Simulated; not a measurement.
# Ga4Se4S, a composed functional: a self-consistent calculation at fixed positions

Program: an electronic-structure code (development build), plane waves with its own PAW datasets. The cell is a crystal's, with a point defect. It was generated, and needn't be a real material.

## Input

Lengths are in Å, energies in eV and positions fractional. Keys for the starting density, mixing and convergence are left out.

```yaml
crystal:
  lattice:
    - [3.883971, 0.011389, 0.00417]
    - [-1.932122, 3.399313, 0.010217]
    - [0.017702, 0.060307, 16.486318]
  atoms:
    - { symbol: Ga, position: [0.313625, 0.641126, 0.89596] }
    - { symbol: Ga, position: [0.686987, 0.321296, 0.420915] }
    - { symbol: Ga, position: [0.32673, 0.674474, 0.608871] }
    - { symbol: Ga, position: [0.686243, 0.334806, 0.105485] }
    - { symbol: Se, position: [0.327527, 0.703559, 0.173989] }
    - { symbol: Se, position: [0.619567, 0.267244, 0.677556] }
    - { symbol: Se, position: [0.314811, 0.635254, 0.313672] }
    - { symbol: Se, position: [0.690882, 0.441136, 0.835209] }
    - { symbol: S, position: [0.93472, 0.940143, 0.971892] }
kpoints:
  mp_grid: { grid: [5, 5, 2], shift: [0.0, 0.5, 0.0] }
magnetization:
  spin_polarized: false
scf:
  occupations: { method: fermi_dirac, width: 0.0891 }
  lower_state_search: "off"
hamiltonian:
  pseudopotentials: { kind: paw }
  xc:
    exchange: { pbe: { weight: 1.0, kappa: 0.572, mu: 0.2677 } }
    correlation: lyp
basis:
  ecutwfc: 420
```

## Result

- Free energy: -38051.5848 eV per cell, -4227.9539 eV per atom (its zero depends on the PAW datasets)
- Energy extrapolated to zero smearing: -38051.5459 eV per cell
- Valence electrons: 122
- k-points at the start of the run: 26
- Spin: not polarised

Electrons near each atom are the smooth valence density's integral over a sphere (radii in Å: Ga 1.40, Se 1.40, S 1.32). The spheres may overlap, only waves up to 11 Å⁻¹ are summed, and the values aren't ionic charges.

| Atom | Electrons |
|---|---|
| Ga 1 | 12.23 |
| Ga 2 | 11.60 |
| Ga 3 | 11.95 |
| Ga 4 | 11.92 |
| Se 5 | 15.18 |
| Se 6 | 15.07 |
| Se 7 | 14.99 |
| Se 8 | 15.22 |
| S 9 | 5.27 |

Long-wave Fourier components of the smooth valence density, as its integral over the cell times exp(-iG·r), in electrons:

| h k l | d, Å | Re | Im |
|---|---|---|---|
| 0 0 1 | 16.486 | 7.03 | 2.10 |
| 0 0 2 | 8.243 | -15.3 | -0.03 |
| 0 0 3 | 5.495 | -1.46 | 5.91 |
| 0 0 4 | 4.122 | -43.7 | 8.92 |
| 0 1 0 | 3.405 | -39.8 | 4.31 |
| 1 0 0 | 3.382 | -35.6 | -0.51 |
| 1 -1 0 | 3.365 | -39.1 | -0.81 |
| 0 1 1 | 3.339 | 10.4 | 4.74 |
| 0 1 -1 | 3.330 | -14.8 | 7.48 |
| 1 0 1 | 3.317 | -10.7 | -1.18 |
| 1 0 -1 | 3.310 | 19.6 | 4.24 |
| 1 -1 -1 | 3.299 | -10.7 | -7.69 |
| 0 0 5 | 3.297 | -6.58 | -10.1 |
| 1 -1 1 | 3.296 | 22.9 | 5.20 |

This state isn't known to be the ground state.
